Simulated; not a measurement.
# In4As4Ca2Ge, r2SCAN: a self-consistent calculation at fixed positions

Program: an electronic-structure code (development build), plane waves with its own PAW datasets. The cell is a crystal's, with a point defect. It was generated, and needn't be a real material.

## Input

Lengths are in Å, energies in eV and positions fractional. Keys for the starting density, mixing and convergence are left out.

```yaml
crystal:
  lattice:
    - [4.31777, -0.005159, 0.055837]
    - [-2.163353, 3.716773, -0.025402]
    - [0.2386, 0.012419, 18.365776]
  atoms:
    - { symbol: In, position: [0.32552, 0.647869, 0.162098] }
    - { symbol: In, position: [0.676194, 0.275939, 0.671921] }
    - { symbol: In, position: [0.288292, 0.604827, 0.32322] }
    - { symbol: In, position: [0.738232, 0.388842, 0.837219] }
    - { symbol: As, position: [0.309065, 0.676428, 0.610962] }
    - { symbol: As, position: [0.688497, 0.345108, 0.106647] }
    - { symbol: As, position: [0.363579, 0.706613, 0.895227] }
    - { symbol: As, position: [0.636852, 0.306394, 0.387177] }
    - { symbol: Ca, position: [0.004438, 0.971369, 0.998564] }
    - { symbol: Ca, position: [0.010593, 0.982339, 0.4934] }
    - { symbol: Ge, position: [0.195331, 0.61721, 0.744775] }
kpoints:
  mp_grid: { grid: [5, 5, 1], shift: [0.0, 0.0, 0.5] }
magnetization:
  spin_polarized: false
scf:
  occupations: { method: fermi_dirac }
  lower_state_search: "off"
hamiltonian:
  pseudopotentials: { kind: paw }
  xc: r2scan
basis:
  ecutwfc: 500
```

## Result

- Free energy: -49854.9468 eV per cell, -4532.2679 eV per atom (its zero depends on the PAW datasets)
- Energy extrapolated to zero smearing: -49854.9098 eV per cell
- Valence electrons: 146
- k-points at the start of the run: 13
- Spin: not polarised

Electrons near each atom are the smooth valence density's integral over a sphere (radii in Å: In 1.40, As 1.40, Ca 1.40, Ge 1.40). The spheres may overlap, only waves up to 11 Å⁻¹ are summed, and the values aren't ionic charges.

| Atom | Electrons |
|---|---|
| In 1 | 11.45 |
| In 2 | 11.62 |
| In 3 | 11.39 |
| In 4 | 11.57 |
| As 5 | 14.24 |
| As 6 | 14.16 |
| As 7 | 14.17 |
| As 8 | 14.12 |
| Ca 9 | 8.35 |
| Ca 10 | 8.31 |
| Ge 11 | 13.24 |

Long-wave Fourier components of the smooth valence density, as its integral over the cell times exp(-iG·r), in electrons:

| h k l | d, Å | Re | Im |
|---|---|---|---|
| 0 0 1 | 18.361 | 1.95 | 13.1 |
| 0 0 2 | 9.181 | -8.59 | -0.43 |
| 0 0 3 | 6.120 | 3.92 | -12.1 |
| 0 0 4 | 4.590 | -37.5 | 2.48 |
| 1 -1 0 | 3.736 | -42.7 | 4.65 |
| 1 0 0 | 3.728 | -17.7 | -10.6 |
| 0 1 0 | 3.714 | -34.4 | 8.31 |
| 1 -1 1 | 3.677 | -3.48 | -14.8 |
| 0 0 5 | 3.672 | -8.11 | 10.0 |
| 1 0 1 | 3.670 | 5.41 | 9.29 |
| 1 -1 -1 | 3.646 | 4.74 | 15.1 |
| 0 1 1 | 3.641 | -12.8 | 1.35 |
| 0 1 -1 | 3.639 | 7.06 | 7.20 |
| 1 0 -1 | 3.637 | -5.87 | -0.90 |

This state isn't known to be the ground state.
